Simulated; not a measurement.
# Ti2, PBE: a self-consistent calculation at fixed positions

Program: an electronic-structure code (development build), plane waves with its own PAW datasets. The cell is strained, with displaced atoms. It was generated, and needn't be a real material.

## Input

Lengths are in Å, energies in eV and positions fractional. Keys for the starting density, mixing and convergence are left out.

```yaml
crystal:
  lattice:
    - [0.08106, 3.412324, 3.559467]
    - [1.779739, -1.637756, 1.751858]
    - [1.577889, 1.577361, -1.610403]
  atoms:
    - { symbol: Ti, position: [0.028732, 0.958317, 0.022915] }
    - { symbol: Ti, position: [0.542662, 0.603619, 0.620109] }
kpoints:
  mp_grid: { grid: [4, 6, 7], shift: [0.5, 0.0, 0.0] }
magnetization:
  spin_polarized: false
scf:
  occupations: { method: fermi_dirac }
  lower_state_search: "off"
hamiltonian:
  pseudopotentials: { kind: paw }
  xc: pbe
basis:
  ecutwfc: 420
```

## Result

- Free energy: -4998.8808 eV per cell, -2499.4404 eV per atom (its zero depends on the PAW datasets)
- Energy extrapolated to zero smearing: -4998.8037 eV per cell
- Valence electrons: 24
- k-points at the start of the run: 84
- Spin: not polarised

Electrons near each atom are the smooth valence density's integral over a sphere (radii in Å: Ti 1.40). The spheres may overlap, only waves up to 11 Å⁻¹ are summed, and the values aren't ionic charges.

| Atom | Electrons |
|---|---|
| Ti 1 | 10.81 |
| Ti 2 | 10.81 |

Long-wave Fourier components of the smooth valence density, as its integral over the cell times exp(-iG·r), in electrons:

| h k l | d, Å | Re | Im |
|---|---|---|---|
| 1 0 0 | 4.924 | 0.19 | 0.85 |
| 0 1 0 | 2.830 | 1.17 | 5.96 |
| 0 0 1 | 2.611 | 1.65 | 3.42 |
| 1 1 0 | 2.510 | 9.92 | -4.42 |
| 2 0 0 | 2.462 | 10.9 | -5.24 |
| 1 -1 0 | 2.401 | 10.8 | -0.32 |
| 0 1 -1 | 2.318 | 10.9 | 2.83 |
| 1 0 1 | 2.307 | 8.31 | -6.63 |
| 1 0 -1 | 2.306 | 10.7 | 2.44 |
| 1 1 -1 | 2.131 | -0.06 | 2.00 |
| 1 -1 1 | 2.064 | -0.49 | -0.95 |
| 2 1 0 | 1.907 | 2.84 | 3.79 |
| 2 -1 0 | 1.812 | -0.79 | -3.02 |
| 2 0 1 | 1.792 | 2.50 | 1.99 |

This state isn't known to be the ground state.
